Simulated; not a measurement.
# Pd2Ni2Lu, PBE: a self-consistent calculation at fixed positions

Program: an electronic-structure code (development build), plane waves with its own PAW datasets. The cell is a known structure type with other elements put in, then strained and with its atoms displaced. It was generated, and needn't be a real material.

## Input

Lengths are in Å, energies in eV and positions fractional. Keys for the starting density, mixing and convergence are left out.

```yaml
crystal:
  lattice:
    - [-0.008269, 3.959346, -0.017758]
    - [3.956203, -0.008269, -0.019833]
    - [1.998079, 1.997128, -4.842757]
  atoms:
    - { symbol: Pd, position: [0.353962, 0.358472, 0.257507] }
    - { symbol: Pd, position: [0.611809, 0.601151, 0.770345] }
    - { symbol: Ni, position: [0.746358, 0.255523, 0.512325] }
    - { symbol: Ni, position: [0.265073, 0.77634, 0.498705] }
    - { symbol: Lu, position: [0.980068, 0.980043, 0.027975] }
kpoints:
  mp_grid: { grid: [5, 5, 4], shift: [0.5, 0.5, 0.0] }
magnetization:
  spin_polarized: false
scf:
  occupations: { method: fermi_dirac }
  lower_state_search: "off"
hamiltonian:
  pseudopotentials: { kind: paw }
  xc: pbe
basis:
  ecutwfc: 420
```

## Result

- Free energy: -40357.5182 eV per cell, -8071.5036 eV per atom (its zero depends on the PAW datasets)
- Energy extrapolated to zero smearing: -40357.4261 eV per cell
- Valence electrons: 97
- k-points at the start of the run: 51
- Spin: not polarised

Electrons near each atom are the smooth valence density's integral over a sphere (radii in Å: Pd 1.40, Ni 1.38, Lu 1.40). The spheres may overlap, only waves up to 11 Å⁻¹ are summed, and the values aren't ionic charges.

| Atom | Electrons |
|---|---|
| Pd 1 | 17.91 |
| Pd 2 | 17.77 |
| Ni 3 | 18.08 |
| Ni 4 | 18.12 |
| Lu 5 | 22.83 |

Long-wave Fourier components of the smooth valence density, as its integral over the cell times exp(-iG·r), in electrons:

| h k l | d, Å | Re | Im |
|---|---|---|---|
| 0 0 1 | 4.824 | -10.0 | -2.69 |
| 1 0 1 | 3.674 | -0.56 | -1.41 |
| 0 1 1 | 3.673 | -0.82 | -1.64 |
| 1 0 0 | 3.651 | -1.13 | 0.48 |
| 0 1 0 | 3.647 | 1.68 | -0.24 |
| 1 -1 0 | 2.804 | 12.1 | -2.12 |
| 1 1 1 | 2.792 | 12.2 | 8.90 |
| 0 1 2 | 2.508 | 27.4 | -3.99 |
| 1 0 2 | 2.507 | 27.9 | -4.34 |
| 1 0 -1 | 2.485 | 30.2 | 7.11 |
| 0 1 -1 | 2.483 | 24.4 | 7.40 |
| 1 1 2 | 2.431 | 40.0 | -6.32 |
| 1 -1 -1 | 2.425 | 38.5 | 4.96 |
| 1 -1 1 | 2.424 | 40.4 | -2.06 |

This state isn't known to be the ground state.
